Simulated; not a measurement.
# AgSm, a composed functional: a self-consistent calculation at fixed positions

Program: an electronic-structure code (development build), plane waves with its own PAW datasets. The cell is a known structure type with other elements put in, at an estimated volume. It was generated, and needn't be a real material.

## Input

Lengths are in Å, energies in eV and positions fractional. Keys for the starting density, mixing and convergence are left out.

```yaml
crystal:
  lattice:
    - [3.644322, 0.0, 0.0]
    - [0.0, 3.644322, 0.0]
    - [0.0, 0.0, 3.644322]
  atoms:
    - { symbol: Ag, position: [0.5, 0.5, 0.5] }
    - { symbol: Sm, position: [0.0, 0.0, 0.0] }
kpoints:
  mp_grid: { grid: [5, 5, 5], shift: [0.0, 0.0, 0.0] }
magnetization:
  spin_polarized: false
scf:
  occupations: { method: cold, width: 0.0151 }
  lower_state_search: "off"
hamiltonian:
  pseudopotentials: { kind: paw }
  xc: { exchange: { slater: 0.58, pbe: 0.42 }, correlation: pbe }
basis:
  ecutwfc: 420
```

## Result

- Free energy: -15568.0008 eV per cell, -7784.0004 eV per atom (its zero depends on the PAW datasets)
- Energy extrapolated to zero smearing: -15568.0000 eV per cell
- Valence electrons: 35
- k-points at the start of the run: 10
- Spin: not polarised

Electrons near each atom are the smooth valence density's integral over a sphere (radii in Å: Ag 1.40, Sm 1.40). The spheres may overlap, only waves up to 11 Å⁻¹ are summed, and the values aren't ionic charges.

| Atom | Electrons |
|---|---|
| Ag 1 | 18.10 |
| Sm 2 | 13.68 |

Long-wave Fourier components of the smooth valence density, as its integral over the cell times exp(-iG·r), in electrons:

| h k l | d, Å | Re | Im |
|---|---|---|---|
| 0 0 1 | 3.644 | -4.08 | 0.00 |
| 0 1 0 | 3.644 | -4.08 | 0.00 |
| 1 0 0 | 3.644 | -4.08 | 0.00 |
| 0 1 1 | 2.577 | 18.4 | 0.00 |
| 0 1 -1 | 2.577 | 18.4 | 0.00 |
| 1 0 1 | 2.577 | 18.4 | 0.00 |
| 1 0 -1 | 2.577 | 18.4 | 0.00 |
| 1 1 0 | 2.577 | 18.4 | 0.00 |
| 1 -1 0 | 2.577 | 18.4 | 0.00 |
| 1 1 1 | 2.104 | -3.18 | 0.00 |
| 1 1 -1 | 2.104 | -3.18 | 0.00 |
| 1 -1 1 | 2.104 | -3.18 | 0.00 |
| 1 -1 -1 | 2.104 | -3.18 | 0.00 |
| 0 0 2 | 1.822 | 11.5 | 0.00 |

This state isn't known to be the ground state.
